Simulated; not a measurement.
# EuBa7F16, PBE: a self-consistent calculation at fixed positions

Program: an electronic-structure code (development build), plane waves with its own PAW datasets. The cell is a crystal's, with a point defect. It was generated, and needn't be a real material.

## Input

Lengths are in Å, energies in eV and positions fractional. Keys for the starting density, mixing and convergence are left out.

```yaml
crystal:
  lattice:
    - [0.0, 6.16429198, 6.16429198]
    - [6.16429198, 0.0, 6.16429198]
    - [6.16429198, 6.16429198, 0.0]
  atoms:
    - { symbol: Eu, position: [0.0, 0.0, 0.0], spin: 6.0 }
    - { symbol: Ba, position: [0.0, 0.0, 0.5] }
    - { symbol: Ba, position: [0.0, 0.5, 0.0] }
    - { symbol: Ba, position: [0.0, 0.5, 0.5] }
    - { symbol: Ba, position: [0.5, 0.0, 0.0] }
    - { symbol: Ba, position: [0.5, 0.0, 0.5] }
    - { symbol: Ba, position: [0.5, 0.5, 0.0] }
    - { symbol: Ba, position: [0.5, 0.5, 0.5] }
    - { symbol: F, position: [0.12860659, 0.12860659, 0.12860659] }
    - { symbol: F, position: [0.12860659, 0.12860659, 0.614180231] }
    - { symbol: F, position: [0.12860659, 0.614180231, 0.12860659] }
    - { symbol: F, position: [0.125, 0.625, 0.625] }
    - { symbol: F, position: [0.614180231, 0.12860659, 0.12860659] }
    - { symbol: F, position: [0.625, 0.125, 0.625] }
    - { symbol: F, position: [0.625, 0.625, 0.125] }
    - { symbol: F, position: [0.625, 0.625, 0.625] }
    - { symbol: F, position: [0.375, 0.375, 0.375] }
    - { symbol: F, position: [0.375, 0.375, 0.875] }
    - { symbol: F, position: [0.375, 0.875, 0.375] }
    - { symbol: F, position: [0.385819769, 0.87139341, 0.87139341] }
    - { symbol: F, position: [0.875, 0.375, 0.375] }
    - { symbol: F, position: [0.87139341, 0.385819769, 0.87139341] }
    - { symbol: F, position: [0.87139341, 0.87139341, 0.385819769] }
    - { symbol: F, position: [0.87139341, 0.87139341, 0.87139341] }
kpoints:
  mp_grid: { grid: [3, 3, 3], shift: [0.0, 0.0, 0.0] }
magnetization:
  spin_polarized: true
scf:
  occupations: { method: gaussian, width: 0.0378 }
hamiltonian:
  pseudopotentials: { kind: paw }
  xc: pbe
basis:
  ecutwfc: 420
total_charge: 1
```

## Result

- Free energy: -63400.3055 eV per cell, -2641.6794 eV per atom (its zero depends on the PAW datasets)
- Energy extrapolated to zero smearing: -63400.2968 eV per cell
- Valence electrons: 198
- k-points at the start of the run: 4
- Spin: collinear
- Total spin moment of the cell: about 6.1 μB

Electrons near each atom are the smooth valence density's integral over a sphere (radii in Å: Eu 1.40, Ba 1.40, F 0.96). The spheres may overlap, only waves up to 11 Å⁻¹ are summed, and the values aren't ionic charges. The spin moments are the program's own, from other spheres that don't overlap.

| Atom | Electrons | Spin moment, μB |
|---|---|---|
| Eu 1 | 14.33 | 6.30 |
| Ba 2 | 7.37 | 0.00 |
| Ba 3 | 7.37 | 0.00 |
| Ba 4 | 7.37 | 0.00 |
| Ba 5 | 7.37 | 0.00 |
| Ba 6 | 7.37 | 0.00 |
| Ba 7 | 7.37 | 0.00 |
| Ba 8 | 7.36 | 0.00 |
| F 9 | 6.68 | -0.02 |
| F 10 | 6.68 | -0.02 |
| F 11 | 6.68 | -0.02 |
| F 12 | 6.69 | -0.03 |
| F 13 | 6.68 | -0.02 |
| F 14 | 6.69 | -0.03 |
| F 15 | 6.69 | -0.03 |
| F 16 | 6.69 | -0.03 |
| F 17 | 6.69 | -0.03 |
| F 18 | 6.69 | -0.03 |
| F 19 | 6.69 | -0.03 |
| F 20 | 6.68 | -0.02 |
| F 21 | 6.69 | -0.03 |
| F 22 | 6.68 | -0.02 |
| F 23 | 6.68 | -0.02 |
| F 24 | 6.68 | -0.02 |

Long-wave Fourier components of the smooth valence density, as its integral over the cell times exp(-iG·r), in electrons:

| h k l | d, Å | Re | Im |
|---|---|---|---|
| 0 1 0 | 7.118 | 5.32 | 0.00 |
| 1 0 0 | 7.118 | 5.32 | 0.00 |
| 0 0 1 | 7.118 | 5.32 | 0.00 |
| 1 1 1 | 7.118 | 5.32 | 0.00 |
| 0 1 1 | 6.164 | 4.19 | 0.00 |
| 1 0 1 | 6.164 | 4.19 | 0.00 |
| 1 1 0 | 6.164 | 4.19 | 0.00 |
| 1 -1 0 | 4.359 | 6.57 | 0.00 |
| 0 1 -1 | 4.359 | 6.57 | 0.00 |
| 1 0 -1 | 4.359 | 6.57 | 0.00 |
| 1 2 1 | 4.359 | 6.57 | 0.00 |
| 2 1 1 | 4.359 | 6.57 | 0.00 |
| 1 1 2 | 4.359 | 6.57 | 0.00 |
| 0 1 2 | 3.717 | 6.10 | 0.00 |

This state isn't known to be the ground state.
